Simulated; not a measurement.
# ReO6Sr2Zn, revPBE: a self-consistent calculation at fixed positions

Program: an electronic-structure code (development build), plane waves with its own PAW datasets. The cell is disordered. It was generated, and needn't be a real material.

## Input

Lengths are in Å, energies in eV and positions fractional. Keys for the starting density, mixing and convergence are left out.

```yaml
crystal:
  lattice:
    - [4.543576, 1.06077, -0.146885]
    - [0.85759, 6.13578, -0.97309]
    - [-0.379041, -0.493278, 5.202434]
  atoms:
    - { symbol: Re, position: [0.681814, 0.316596, 0.383697] }
    - { symbol: O, position: [0.202306, 0.253963, 0.245495] }
    - { symbol: O, position: [0.939828, 0.824176, 0.643443] }
    - { symbol: O, position: [0.962427, 0.568955, 0.407801] }
    - { symbol: O, position: [0.273005, 0.110188, 0.915591] }
    - { symbol: O, position: [0.65751, 0.037453, 0.86633] }
    - { symbol: O, position: [0.24398, 0.385365, 0.577744] }
    - { symbol: Sr, position: [0.094857, 0.829602, 0.150614] }
    - { symbol: Sr, position: [0.767318, 0.447138, 0.932147] }
    - { symbol: Zn, position: [0.527475, 0.996057, 0.473893] }
kpoints:
  mp_grid: { grid: [4, 3, 4], shift: [0.0, 0.0, 0.5] }
magnetization:
  spin_polarized: false
scf:
  occupations: { method: cold, width: 0.1147 }
  lower_state_search: "off"
hamiltonian:
  pseudopotentials: { kind: paw }
  xc: revpbe
basis:
  ecutwfc: 420
```

## Result

- Free energy: -24690.6406 eV per cell, -2469.0641 eV per atom (its zero depends on the PAW datasets)
- Energy extrapolated to zero smearing: -24690.6381 eV per cell
- Valence electrons: 83
- k-points at the start of the run: 24
- Spin: not polarised

Electrons near each atom are the smooth valence density's integral over a sphere (radii in Å: Re 1.40, O 0.95, Sr 1.40, Zn 1.40). The spheres may overlap, only waves up to 11 Å⁻¹ are summed, and the values aren't ionic charges.

| Atom | Electrons |
|---|---|
| Re 1 | 13.49 |
| O 2 | 5.52 |
| O 3 | 5.50 |
| O 4 | 5.50 |
| O 5 | 5.46 |
| O 6 | 5.50 |
| O 7 | 5.52 |
| Sr 8 | 8.16 |
| Sr 9 | 8.27 |
| Zn 10 | 11.52 |

Long-wave Fourier components of the smooth valence density, as its integral over the cell times exp(-iG·r), in electrons:

| h k l | d, Å | Re | Im |
|---|---|---|---|
| 0 1 0 | 5.695 | 4.95 | -13.7 |
| 0 0 1 | 5.062 | -12.5 | -7.27 |
| 1 0 0 | 4.352 | -0.23 | 6.99 |
| 0 1 -1 | 4.304 | 6.96 | -1.65 |
| 1 1 0 | 4.227 | -9.94 | 8.11 |
| 1 1 -1 | 3.627 | 11.2 | -5.97 |
| 0 1 1 | 3.415 | -1.71 | 6.70 |
| 1 0 -1 | 3.357 | 7.82 | -2.40 |
| 1 0 1 | 3.246 | 3.55 | -5.69 |
| 1 -1 0 | 2.998 | -10.2 | -15.0 |
| 1 1 1 | 2.962 | 3.97 | -14.4 |
| 1 2 0 | 2.877 | -15.3 | 9.41 |
| 0 2 0 | 2.848 | 5.30 | 11.0 |
| 1 2 -1 | 2.828 | 4.48 | 15.6 |

This state isn't known to be the ground state.
